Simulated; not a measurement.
# Ta2Ag2Bi2, HSE06: a self-consistent calculation at fixed positions

Program: an electronic-structure code (development build), plane waves with its own PAW datasets. The cell is a known structure type with other elements put in, then strained and with its atoms displaced. It was generated, and needn't be a real material.

## Input

Lengths are in Å, energies in eV and positions fractional. Keys for the starting density, mixing and convergence are left out.

```yaml
crystal:
  lattice:
    - [4.675427, -0.115066, -0.039677]
    - [-2.437363, 3.963571, 0.012974]
    - [-0.069003, -0.013784, 7.375326]
  atoms:
    - { symbol: Ta, position: [0.973425, 0.968954, 0.006451] }
    - { symbol: Ta, position: [0.003664, 0.001736, 0.498187] }
    - { symbol: Ag, position: [0.344078, 0.639472, 0.254621] }
    - { symbol: Ag, position: [0.649624, 0.306783, 0.744402] }
    - { symbol: Bi, position: [0.349661, 0.680301, 0.730112] }
    - { symbol: Bi, position: [0.686977, 0.32247, 0.261543] }
kpoints:
  mp_grid: { grid: [3, 3, 1], shift: [0, 0, 0] }
magnetization:
  spin_polarized: false
scf:
  occupations: { method: fermi_dirac }
hamiltonian:
  pseudopotentials: { kind: paw }
  xc: hse06
basis:
  ecutwfc: 420
```

## Result

The hybrid ran on the mesh above. Its free energy and density were then corrected to a 5×5×3 mesh, by adding the change that a PBE run showed between the two meshes.

- Free energy: -59846.9301 eV per cell, -9974.4883 eV per atom (its zero depends on the PAW datasets)
- Valence electrons: 94
- k-points at the start of the run: 5
- Spin: not polarised

Electrons near each atom are the smooth valence density's integral over a sphere (radii in Å: Ta 1.40, Ag 1.40, Bi 1.40). The spheres may overlap, only waves up to 11 Å⁻¹ are summed, and the values aren't ionic charges.

| Atom | Electrons |
|---|---|
| Ta 1 | 10.71 |
| Ta 2 | 10.82 |
| Ag 3 | 18.31 |
| Ag 4 | 18.31 |
| Bi 5 | 13.04 |
| Bi 6 | 13.01 |

Long-wave Fourier components of the smooth valence density, as its integral over the cell times exp(-iG·r), in electrons:

| h k l | d, Å | Re | Im |
|---|---|---|---|
| 0 0 1 | 7.374 | -3.75 | -0.67 |
| 1 -1 0 | 4.099 | -7.07 | 2.83 |
| 1 0 0 | 3.922 | -10.1 | 2.01 |
| 0 1 0 | 3.902 | -6.71 | -0.88 |
| 0 0 2 | 3.687 | -31.4 | -1.64 |
| 1 -1 -1 | 3.604 | -8.87 | 1.97 |
| 1 -1 1 | 3.562 | 11.6 | -3.18 |
| 1 0 -1 | 3.488 | 8.29 | 4.38 |
| 0 1 -1 | 3.455 | -6.42 | -2.53 |
| 0 1 1 | 3.443 | 8.41 | 5.08 |
| 1 0 1 | 3.438 | -5.75 | -0.95 |
| 1 -1 -2 | 2.760 | 28.3 | -2.53 |
| 1 -1 2 | 2.723 | 29.8 | -2.30 |
| 1 0 -2 | 2.710 | 32.1 | -0.19 |

This state isn't known to be the ground state.
